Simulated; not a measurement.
# F6AuCl3, PBE: a self-consistent calculation at fixed positions

Program: an electronic-structure code (development build), plane waves with its own PAW datasets. The cell is a known structure type with other elements put in, then strained and with its atoms displaced. It was generated, and needn't be a real material.

## Input

Lengths are in Å, energies in eV and positions fractional. Keys for the starting density, mixing and convergence are left out.

```yaml
crystal:
  lattice:
    - [3.685184, 0.005148, 0.025277]
    - [-0.096868, 5.666925, 0.096635]
    - [-1.534023, 0.024265, 7.093556]
  atoms:
    - { symbol: F, position: [0.165121, 0.833317, 0.824453] }
    - { symbol: F, position: [0.927208, 0.17495, 0.214244] }
    - { symbol: Au, position: [0.022397, 0.001829, 0.003425] }
    - { symbol: Cl, position: [0.037048, 0.982583, 0.520656] }
    - { symbol: F, position: [0.156708, 0.263964, 0.909343] }
    - { symbol: F, position: [0.782172, 0.681632, 0.106046] }
    - { symbol: Cl, position: [0.356001, 0.442726, 0.24503] }
    - { symbol: Cl, position: [0.668982, 0.534287, 0.779162] }
    - { symbol: F, position: [0.597105, 0.704706, 0.472981] }
    - { symbol: F, position: [0.547175, 0.249055, 0.540511] }
kpoints:
  mp_grid: { grid: [5, 3, 3], shift: [0.0, 0.0, 0.0] }
magnetization:
  spin_polarized: false
scf:
  occupations: { method: fermi_dirac }
  lower_state_search: "off"
hamiltonian:
  pseudopotentials: { kind: paw }
  xc: pbe
basis:
  ecutwfc: 420
```

## Result

- Free energy: -21220.0033 eV per cell, -2122.0003 eV per atom (its zero depends on the PAW datasets)
- Energy extrapolated to zero smearing: -21219.8308 eV per cell
- Valence electrons: 82
- k-points at the start of the run: 23
- Spin: not polarised

Electrons near each atom are the smooth valence density's integral over a sphere (radii in Å: F 0.96, Au 1.40, Cl 1.28). The spheres may overlap, only waves up to 11 Å⁻¹ are summed, and the values aren't ionic charges.

| Atom | Electrons |
|---|---|
| F 1 | 6.76 |
| F 2 | 6.65 |
| Au 3 | 18.79 |
| Cl 4 | 5.82 |
| F 5 | 6.82 |
| F 6 | 6.56 |
| Cl 7 | 5.86 |
| Cl 8 | 5.86 |
| F 9 | 6.46 |
| F 10 | 6.46 |

Long-wave Fourier components of the smooth valence density, as its integral over the cell times exp(-iG·r), in electrons:

| h k l | d, Å | Re | Im |
|---|---|---|---|
| 0 0 1 | 7.102 | 14.6 | -0.17 |
| 0 1 0 | 5.667 | 12.0 | -1.29 |
| 0 1 1 | 4.475 | 6.43 | 1.82 |
| 0 1 -1 | 4.385 | 13.5 | -1.75 |
| 1 0 0 | 3.607 | 14.7 | 0.99 |
| 0 0 2 | 3.551 | 14.6 | 0.52 |
| 1 0 -1 | 3.520 | 17.9 | -5.24 |
| 1 -1 0 | 3.058 | 28.5 | -4.39 |
| 0 1 2 | 3.038 | 14.5 | 1.33 |
| 1 1 0 | 3.028 | 16.4 | -9.03 |
| 1 -1 -1 | 3.018 | 0.31 | 4.73 |
| 0 1 -2 | 2.981 | 15.7 | 1.30 |
| 1 0 1 | 2.980 | 29.3 | -7.31 |
| 1 1 -1 | 2.962 | 2.07 | -7.63 |

This state isn't known to be the ground state.
